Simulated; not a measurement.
# AlTiCu2, ωPBEh: a self-consistent calculation at fixed positions

Program: an electronic-structure code (development build), plane waves with its own PAW datasets. The cell is strained, with displaced atoms. It was generated, and needn't be a real material.

## Input

Lengths are in Å, energies in eV and positions fractional. Keys for the starting density, mixing and convergence are left out.

```yaml
crystal:
  lattice:
    - [-0.118614, 2.901749, 2.865754]
    - [2.871811, -0.104344, 2.851485]
    - [2.91146, 2.927128, -0.143993]
  atoms:
    - { symbol: Al, position: [0.981929, 0.019599, 0.992523] }
    - { symbol: Ti, position: [0.529842, 0.481973, 0.4908] }
    - { symbol: Cu, position: [0.220268, 0.284091, 0.240289] }
    - { symbol: Cu, position: [0.77805, 0.717178, 0.757851] }
kpoints:
  mp_grid: { grid: [3, 3, 3], shift: [0, 0, 0] }
magnetization:
  spin_polarized: false
scf:
  occupations: { method: fermi_dirac }
hamiltonian:
  pseudopotentials: { kind: paw }
  xc: wpbeh
basis:
  ecutwfc: 420
```

## Result

The hybrid ran on the mesh above. Its free energy and density were then corrected to a 5×5×5 mesh, by adding the change that a PBE run showed between the two meshes.

- Free energy: -16288.1304 eV per cell, -4072.0326 eV per atom (its zero depends on the PAW datasets)
- Valence electrons: 53
- k-points at the start of the run: 14
- Spin: not polarised

Electrons near each atom are the smooth valence density's integral over a sphere (radii in Å: Al 1.40, Ti 1.40, Cu 1.40). The spheres may overlap, only waves up to 11 Å⁻¹ are summed, and the values aren't ionic charges.

| Atom | Electrons |
|---|---|
| Al 1 | 2.53 |
| Ti 2 | 11.11 |
| Cu 3 | 19.07 |
| Cu 4 | 19.07 |

Long-wave Fourier components of the smooth valence density, as the integral over the cell of the density times exp(-iG·r), in electrons:

| h k l | d, Å | Re | Im |
|---|---|---|---|
| 0 0 1 | 3.485 | -5.46 | -0.42 |
| 1 0 0 | 3.445 | -1.42 | 1.66 |
| 0 1 0 | 3.422 | -13.5 | -1.01 |
| 1 1 1 | 3.264 | -7.78 | 0.15 |
| 1 0 1 | 2.964 | -20.7 | -1.17 |
| 0 1 1 | 2.947 | -21.1 | 1.14 |
| 1 1 0 | 2.925 | -21.3 | -0.58 |
| 1 0 -1 | 2.135 | 28.6 | -1.25 |
| 0 1 -1 | 2.130 | 28.1 | 0.07 |
| 1 -1 0 | 2.120 | 26.7 | -1.32 |
| 1 1 2 | 2.061 | 28.0 | 0.49 |
| 2 1 1 | 2.037 | 27.2 | -0.71 |
| 1 2 1 | 2.022 | 27.2 | 0.55 |
| 1 1 -1 | 1.812 | -6.08 | 0.57 |

This state isn't known to be the ground state.
